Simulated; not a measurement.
# Ce2Ru4, r2SCAN: a self-consistent calculation at fixed positions

Program: an electronic-structure code (development build), plane waves with its own PAW datasets. The cell is a slab in vacuum. It was generated, and needn't be a real material.

## Input

Lengths are in Å, energies in eV and positions fractional. Keys for the starting density, mixing and convergence are left out.

```yaml
crystal:
  lattice:
    - [5.342091, 0.0, 0.0]
    - [2.791519, 4.665562, 0.0]
    - [0.0, 0.0, 19.74982086]
  atoms:
    - { symbol: Ce, position: [0.165757, 0.211917, 0.50825105], spin: 1.0 }
    - { symbol: Ce, position: [0.527966, 0.539737, 0.56961635], spin: 1.0 }
    - { symbol: Ru, position: [0.708207, 0.726883, 0.43038365], spin: 2.0 }
    - { symbol: Ru, position: [0.691974, 0.212016, 0.43318677], spin: 2.0 }
    - { symbol: Ru, position: [0.20377, 0.642633, 0.44782053], spin: 2.0 }
    - { symbol: Ru, position: [0.852607, 0.864838, 0.54366939], spin: 2.0 }
kpoints:
  mp_grid: { grid: [4, 4, 1], shift: [0.5, 0.5, 0.0] }
magnetization:
  spin_polarized: true
scf:
  occupations: { method: fermi_dirac }
hamiltonian:
  pseudopotentials: { kind: paw }
  xc: r2scan
efield:
  axis: 3
  dipole_correction: true
basis:
  ecutwfc: 500
```

## Result

- Free energy: -36737.1489 eV per cell, -6122.8581 eV per atom (its zero depends on the PAW datasets)
- Energy extrapolated to zero smearing: -36736.9825 eV per cell
- Valence electrons: 88
- k-points at the start of the run: 8
- Spin: collinear
- Total spin moment of the cell: about 2.1 μB

Electrons near each atom are the smooth valence density's integral over a sphere (radii in Å: Ce 1.40, Ru 1.40). The spheres may overlap, only waves up to 11 Å⁻¹ are summed, and the values aren't ionic charges. The spin moments are the program's own, from other spheres that don't overlap.

| Atom | Electrons | Spin moment, μB |
|---|---|---|
| Ce 1 | 9.48 | -0.50 |
| Ce 2 | 9.43 | -0.87 |
| Ru 3 | 15.09 | 0.92 |
| Ru 4 | 15.11 | 0.73 |
| Ru 5 | 15.34 | 0.49 |
| Ru 6 | 15.13 | 0.86 |

Long-wave Fourier components of the smooth valence density, as its integral over the cell times exp(-iG·r), in electrons:

| h k l | d, Å | Re | Im |
|---|---|---|---|
| 0 0 1 | 19.750 | -81.1 | -8.42 |
| 0 0 2 | 9.875 | 62.7 | 14.9 |
| 0 0 3 | 6.583 | -37.8 | -18.0 |
| 0 0 4 | 4.938 | 12.5 | 17.2 |
| 1 1 0 | 4.687 | 4.90 | 16.9 |
| 0 1 0 | 4.666 | -3.96 | 14.3 |
| 1 0 0 | 4.584 | -0.01 | 16.9 |
| 1 1 1 | 4.561 | -1.85 | -15.6 |
| 1 1 -1 | 4.561 | -6.42 | -16.1 |
| 0 1 1 | 4.541 | 3.62 | -11.5 |
| 0 1 -1 | 4.541 | 2.81 | -14.5 |
| 1 0 1 | 4.465 | 2.16 | -13.5 |
| 1 0 -1 | 4.465 | -3.84 | -16.1 |
| 1 1 2 | 4.234 | -1.87 | 13.0 |

This state isn't known to be the ground state. An open f shell has many self-consistent states, and a run often ends in a higher one.
